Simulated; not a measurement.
# FeNiSb, LDA: a self-consistent calculation at fixed positions

Program: an electronic-structure code (development build), plane waves with its own PAW datasets. The cell is a known structure type with other elements put in, at an estimated volume. It was generated, and needn't be a real material.

## Input

Lengths are in Å, energies in eV and positions fractional. Keys for the starting density, mixing and convergence are left out.

```yaml
crystal:
  lattice:
    - [2.81822488, 0.0, 0.0]
    - [-1.40911244, 2.44065434, 0.0]
    - [0.0, 0.0, 6.90307275]
  atoms:
    - { symbol: Fe, position: [0.0, 0.0, 0.0], spin: 2.24, spin_axis: [-0.80931, 0.04084, -0.58596] }
    - { symbol: Ni, position: [0.333333333, 0.666666667, 0.333333333], spin: 1.12, spin_axis: [-0.55535, -0.37814, 0.74067] }
    - { symbol: Sb, position: [0.666666667, 0.333333333, 0.666666667] }
kpoints:
  mp_grid: { grid: [7, 7, 3], shift: [0.0, 0.0, 0.0] }
magnetization:
  noncollinear: true
  spin_orbit: false
scf:
  occupations: { method: methfessel_paxton, width: 0.0575 }
hamiltonian:
  pseudopotentials: { kind: paw }
  xc: lda
basis:
  ecutwfc: 420
```

## Result

The moments were held by a constraint that the input above leaves out: spin_locking {"lock_directions": true}.

- Free energy: -16526.7642 eV per cell, -5508.9214 eV per atom (its zero depends on the PAW datasets)
- Energy extrapolated to zero smearing: -16526.7640 eV per cell
- Valence electrons: 49
- k-points at the start of the run: 20
- Spin: spinor wavefunctions
- Total spin moment of the cell: about (-2.2, 0.1, -1.6) μB

Electrons near each atom are the smooth valence density's integral over a sphere (radii in Å: Fe 1.40, Ni 1.38, Sb 1.40). The spheres may overlap, only waves up to 11 Å⁻¹ are summed, and the values aren't ionic charges. The spin moments are the program's own, under a smooth weight round each atom that overlaps its neighbours', so an atom can show some of a neighbour's spin and they needn't add up to the total.

| Atom | Electrons | Spin moment (x, y, z), μB |
|---|---|---|
| Fe 1 | 15.31 | -2.11, 0.11, -1.53 |
| Ni 2 | 17.36 | -0.01, 0.00, -0.01 |
| Sb 3 | 13.43 | 0.00, 0.00, 0.00 |

Long-wave Fourier components of the smooth valence density, as the integral over the cell of the density times exp(-iG·r), in electrons:

| h k l | d, Å | Re | Im |
|---|---|---|---|
| 0 0 1 | 6.903 | -0.24 | -3.23 |
| 0 0 2 | 3.451 | 0.10 | 4.02 |
| 0 1 0 | 2.441 | 0.19 | 4.15 |
| 1 0 0 | 2.441 | 0.19 | -4.15 |
| 1 -1 0 | 2.441 | 0.19 | 4.15 |
| 0 1 1 | 2.301 | 28.0 | 0.01 |
| 0 1 -1 | 2.301 | 0.21 | -4.15 |
| 1 0 1 | 2.301 | 0.21 | 4.15 |
| 1 0 -1 | 2.301 | 28.0 | -0.01 |
| 1 -1 1 | 2.301 | 28.0 | 0.01 |
| 1 -1 -1 | 2.301 | 0.21 | -4.15 |
| 0 0 3 | 2.301 | 28.0 | 0.01 |
| 0 1 2 | 1.993 | 0.20 | -3.95 |
| 0 1 -2 | 1.993 | 24.6 | 0.00 |
